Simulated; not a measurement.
# Br6C2H2, revPBE0: a self-consistent calculation at fixed positions

Program: an electronic-structure code (development build), plane waves with its own PAW datasets. The cell is strained, with displaced atoms. It was generated, and needn't be a real material.

## Input

Lengths are in Å, energies in eV and positions fractional. Keys for the starting density, mixing and convergence are left out.

```yaml
crystal:
  lattice:
    - [6.081832, -0.161101, -0.029798]
    - [-3.180433, 5.366236, -0.037834]
    - [-0.033759, -0.068985, 7.071609]
  atoms:
    - { symbol: Br, position: [0.697299, 0.626583, 0.01093] }
    - { symbol: Br, position: [0.076736, 0.694983, 0.496049] }
    - { symbol: Br, position: [0.364407, 0.062611, 0.00015] }
    - { symbol: Br, position: [0.310517, 0.369416, 0.502258] }
    - { symbol: Br, position: [0.946069, 0.318372, 0.013884] }
    - { symbol: Br, position: [0.629639, 0.941315, 0.50509] }
    - { symbol: C, position: [0.671431, 0.337355, 0.083531] }
    - { symbol: C, position: [0.316999, 0.666399, 0.574706] }
    - { symbol: H, position: [0.647639, 0.325449, 0.236838] }
    - { symbol: H, position: [0.328618, 0.659539, 0.735912] }
kpoints:
  mp_grid: { grid: [2, 2, 2], shift: [0, 0, 0] }
magnetization:
  spin_polarized: false
scf:
  occupations: { method: fermi_dirac }
hamiltonian:
  pseudopotentials: { kind: paw }
  xc: revpbe0
basis:
  ecutwfc: 420
```

## Result

The hybrid ran on the mesh above. Its free energy and density were then corrected to a 4×4×3 mesh, by adding the change that a revPBE run showed between the two meshes.

- Free energy: -17262.7032 eV per cell, -1726.2703 eV per atom (its zero depends on the PAW datasets)
- Valence electrons: 52
- k-points at the start of the run: 8
- Spin: not polarised

Electrons near each atom are the smooth valence density's integral over a sphere (radii in Å: Br 1.40, C 1.06, H 0.66). The spheres may overlap, only waves up to 11 Å⁻¹ are summed, and the values aren't ionic charges.

| Atom | Electrons |
|---|---|
| Br 1 | 6.39 |
| Br 2 | 6.65 |
| Br 3 | 6.38 |
| Br 4 | 6.28 |
| Br 5 | 6.38 |
| Br 6 | 6.36 |
| C 7 | 4.46 |
| C 8 | 4.52 |
| H 9 | 0.88 |
| H 10 | 0.82 |

Long-wave Fourier components of the smooth valence density, as its integral over the cell times exp(-iG·r), in electrons:

| h k l | d, Å | Re | Im |
|---|---|---|---|
| 0 0 1 | 7.070 | -0.14 | -0.97 |
| 1 -1 0 | 5.391 | -5.84 | -0.42 |
| 0 1 0 | 5.279 | -5.57 | -0.07 |
| 1 0 0 | 5.149 | -4.83 | -0.89 |
| 1 -1 1 | 4.289 | -3.15 | -10.1 |
| 1 -1 -1 | 4.285 | 4.22 | -10.2 |
| 0 1 -1 | 4.272 | 3.21 | -10.2 |
| 1 0 -1 | 4.200 | -3.52 | 10.1 |
| 0 1 1 | 4.190 | -4.06 | -8.94 |
| 1 0 1 | 4.126 | 4.37 | 9.48 |
| 0 0 2 | 3.535 | 22.8 | -6.16 |
| 1 -2 0 | 3.118 | -1.89 | 0.57 |
| 2 -1 0 | 3.038 | -2.09 | 0.93 |
| 1 1 0 | 2.978 | -1.76 | 0.21 |

This state isn't known to be the ground state.
